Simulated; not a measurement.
# Gd2Fe2C3, r2SCAN: a self-consistent calculation at fixed positions

Program: an electronic-structure code (development build), plane waves with its own PAW datasets. The cell is a known structure type with other elements put in, at an estimated volume. It was generated, and needn't be a real material.

## Input

Lengths are in Å, energies in eV and positions fractional. Keys for the starting density, mixing and convergence are left out.

```yaml
crystal:
  lattice:
    - [0.0, 3.24760522, 0.0]
    - [5.74074152, -1.62380311, 0.0]
    - [2.18511819, 0.0, -5.12046018]
  atoms:
    - { symbol: Gd, position: [0.39147, 0.78294, 0.81937] }
    - { symbol: Gd, position: [0.60853, 0.21706, 0.18063] }
    - { symbol: Fe, position: [0.15766, 0.31532, 0.6741] }
    - { symbol: Fe, position: [0.84234, 0.68468, 0.3259] }
    - { symbol: C, position: [0.2512, 0.5024, 0.268] }
    - { symbol: C, position: [0.7488, 0.4976, 0.732] }
    - { symbol: C, position: [0.0, 0.0, 0.0] }
kpoints:
  mp_grid: { grid: [6, 4, 4], shift: [0.0, 0.0, 0.5] }
magnetization:
  spin_polarized: false
scf:
  occupations: { method: fermi_dirac, width: 0.0683 }
  lower_state_search: standard
hamiltonian:
  pseudopotentials: { kind: paw }
  xc: r2scan
total_charge: -2
basis:
  ecutwfc: 500
```

## Result

- Free energy: -28373.0507 eV per cell, -4053.2930 eV per atom (its zero depends on the PAW datasets)
- Energy extrapolated to zero smearing: -28372.9916 eV per cell
- Valence electrons: 82
- k-points at the start of the run: 48
- Spin: not polarised

Electrons near each atom are the smooth valence density's integral over a sphere (radii in Å: Gd 1.40, Fe 1.40, C 1.06). The spheres may overlap, only waves up to 11 Å⁻¹ are summed, and the values aren't ionic charges.

| Atom | Electrons |
|---|---|
| Gd 1 | 16.30 |
| Gd 2 | 16.30 |
| Fe 3 | 16.43 |
| Fe 4 | 16.43 |
| C 5 | 3.90 |
| C 6 | 3.90 |
| C 7 | 3.89 |

Long-wave Fourier components of the smooth valence density, as its integral over the cell times exp(-iG·r), in electrons:

| h k l | d, Å | Re | Im |
|---|---|---|---|
| 0 1 0 | 5.280 | -8.71 | 0.00 |
| 0 0 1 | 5.120 | 2.08 | 0.00 |
| 0 1 1 | 4.715 | 9.11 | 0.00 |
| 0 1 -1 | 3.115 | 9.35 | 0.00 |
| 1 0 0 | 3.104 | -1.51 | 0.00 |
| 1 -1 0 | 3.104 | -1.51 | 0.00 |
| 0 2 1 | 2.845 | -20.8 | 0.00 |
| 1 0 1 | 2.802 | 13.4 | 0.00 |
| 1 -1 -1 | 2.802 | 13.4 | 0.00 |
| 0 1 2 | 2.770 | -22.1 | 0.00 |
| 0 2 0 | 2.640 | -25.4 | 0.00 |
| 0 0 2 | 2.560 | -25.6 | 0.00 |
| 1 0 -1 | 2.528 | -30.8 | 0.00 |
| 1 -1 1 | 2.528 | -30.8 | 0.00 |

This state isn't known to be the ground state.
